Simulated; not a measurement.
# NiGa11N12, PBE +U: a self-consistent calculation at fixed positions

Program: an electronic-structure code (development build), plane waves with its own PAW datasets. The cell is a crystal's, with a point defect. It was generated, and needn't be a real material.

## Input

Lengths are in Å, energies in eV and positions fractional. Keys for the starting density, mixing and convergence are left out.

```yaml
crystal:
  lattice:
    - [0.0, 4.47585062, 4.47585062]
    - [4.47585062, 0.0, 4.47585062]
    - [6.71377594, 6.71377594, 0.0]
  atoms:
    - { symbol: Ni, position: [0.0, 0.0, 0.0], spin: 3.0 }
    - { symbol: Ga, position: [0.0, 0.0, 0.333333333] }
    - { symbol: Ga, position: [0.0, 0.0, 0.666666667] }
    - { symbol: Ga, position: [0.0, 0.5, 0.0] }
    - { symbol: Ga, position: [0.0, 0.5, 0.333333333] }
    - { symbol: Ga, position: [0.0, 0.5, 0.666666667] }
    - { symbol: Ga, position: [0.5, 0.0, 0.0] }
    - { symbol: Ga, position: [0.5, 0.0, 0.333333333] }
    - { symbol: Ga, position: [0.5, 0.0, 0.666666667] }
    - { symbol: Ga, position: [0.5, 0.5, 0.0] }
    - { symbol: Ga, position: [0.5, 0.5, 0.333333333] }
    - { symbol: Ga, position: [0.5, 0.5, 0.666666667] }
    - { symbol: "N", position: [0.124632556, 0.124632556, 0.083088371] }
    - { symbol: "N", position: [0.125, 0.125, 0.416666667] }
    - { symbol: "N", position: [0.124632556, 0.124632556, 0.750734888] }
    - { symbol: "N", position: [0.124632556, 0.626102332, 0.083088371] }
    - { symbol: "N", position: [0.125, 0.625, 0.416666667] }
    - { symbol: "N", position: [0.125, 0.625, 0.75] }
    - { symbol: "N", position: [0.626102332, 0.124632556, 0.083088371] }
    - { symbol: "N", position: [0.625, 0.125, 0.416666667] }
    - { symbol: "N", position: [0.625, 0.125, 0.75] }
    - { symbol: "N", position: [0.625, 0.625, 0.083333333] }
    - { symbol: "N", position: [0.625, 0.625, 0.416666667] }
    - { symbol: "N", position: [0.625, 0.625, 0.75] }
kpoints:
  mp_grid: { grid: [4, 4, 3], shift: [0.0, 0.0, 0.5] }
magnetization:
  spin_polarized: true
scf:
  occupations: { method: fermi_dirac }
hamiltonian:
  pseudopotentials: { kind: paw }
  xc: pbe
  hubbard:
    projectors: all-electron-ortho-atomic
    sites: [{ species: Ni, l: d, u_eff: 4.08 }]
basis:
  ecutwfc: 420
```

## Result

- Free energy: -52066.5214 eV per cell, -2169.4384 eV per atom (its zero depends on the PAW datasets)
- Energy extrapolated to zero smearing: -52066.5148 eV per cell
- Valence electrons: 221
- k-points at the start of the run: 17
- Spin: collinear

Electrons near each atom are the smooth valence density's integral over a sphere (radii in Å: Ni 1.38, Ga 1.40, N 1.02). The spheres may overlap, only waves up to 11 Å⁻¹ are summed, and the values aren't ionic charges. The spin moments are the program's own, from other spheres that don't overlap.

| Atom | Electrons | Spin moment, μB |
|---|---|---|
| Ni 1 | 18.24 | 1.67 |
| Ga 2 | 13.09 | 0.00 |
| Ga 3 | 13.09 | 0.00 |
| Ga 4 | 13.09 | 0.01 |
| Ga 5 | 13.09 | 0.00 |
| Ga 6 | 13.09 | 0.00 |
| Ga 7 | 13.09 | 0.01 |
| Ga 8 | 13.09 | 0.00 |
| Ga 9 | 13.09 | 0.00 |
| Ga 10 | 13.09 | 0.01 |
| Ga 11 | 13.10 | 0.00 |
| Ga 12 | 13.10 | 0.00 |
| N 13 | 4.99 | 0.19 |
| N 14 | 5.02 | 0.04 |
| N 15 | 4.99 | 0.18 |
| N 16 | 4.99 | 0.19 |
| N 17 | 5.03 | 0.01 |
| N 18 | 5.03 | 0.00 |
| N 19 | 4.99 | 0.19 |
| N 20 | 5.03 | 0.01 |
| N 21 | 5.03 | 0.00 |
| N 22 | 5.03 | 0.00 |
| N 23 | 5.03 | 0.00 |
| N 24 | 5.03 | 0.00 |

Eigenvalues of the Hubbard occupation matrices (spin up; spin down):

- Ni 1 3d: 0.99 0.99 0.99 1.00 1.00; 0.42 0.42 0.44 0.99 0.99

Long-wave Fourier components of the smooth valence density, as its integral over the cell times exp(-iG·r), in electrons:

| h k l | d, Å | Re | Im |
|---|---|---|---|
| 0 0 1 | 7.752 | 5.00 | 0.03 |
| 1 1 1 | 5.482 | 4.95 | -0.04 |
| 0 1 1 | 5.168 | 4.95 | 0.01 |
| 1 0 1 | 5.168 | 4.95 | 0.01 |
| 0 1 0 | 5.168 | 4.91 | 0.07 |
| 1 0 0 | 5.168 | 4.91 | 0.07 |
| 1 1 2 | 4.476 | 4.84 | -0.06 |
| 1 1 0 | 4.476 | 4.90 | 0.00 |
| 0 0 2 | 3.876 | 4.72 | 0.08 |
| 0 1 2 | 3.760 | 4.76 | 0.01 |
| 1 0 2 | 3.760 | 4.76 | 0.01 |
| 0 1 -1 | 3.760 | 4.71 | 0.03 |
| 1 0 -1 | 3.760 | 4.71 | 0.03 |
| 1 1 3 | 3.165 | 4.47 | 0.00 |

This state isn't known to be the ground state.
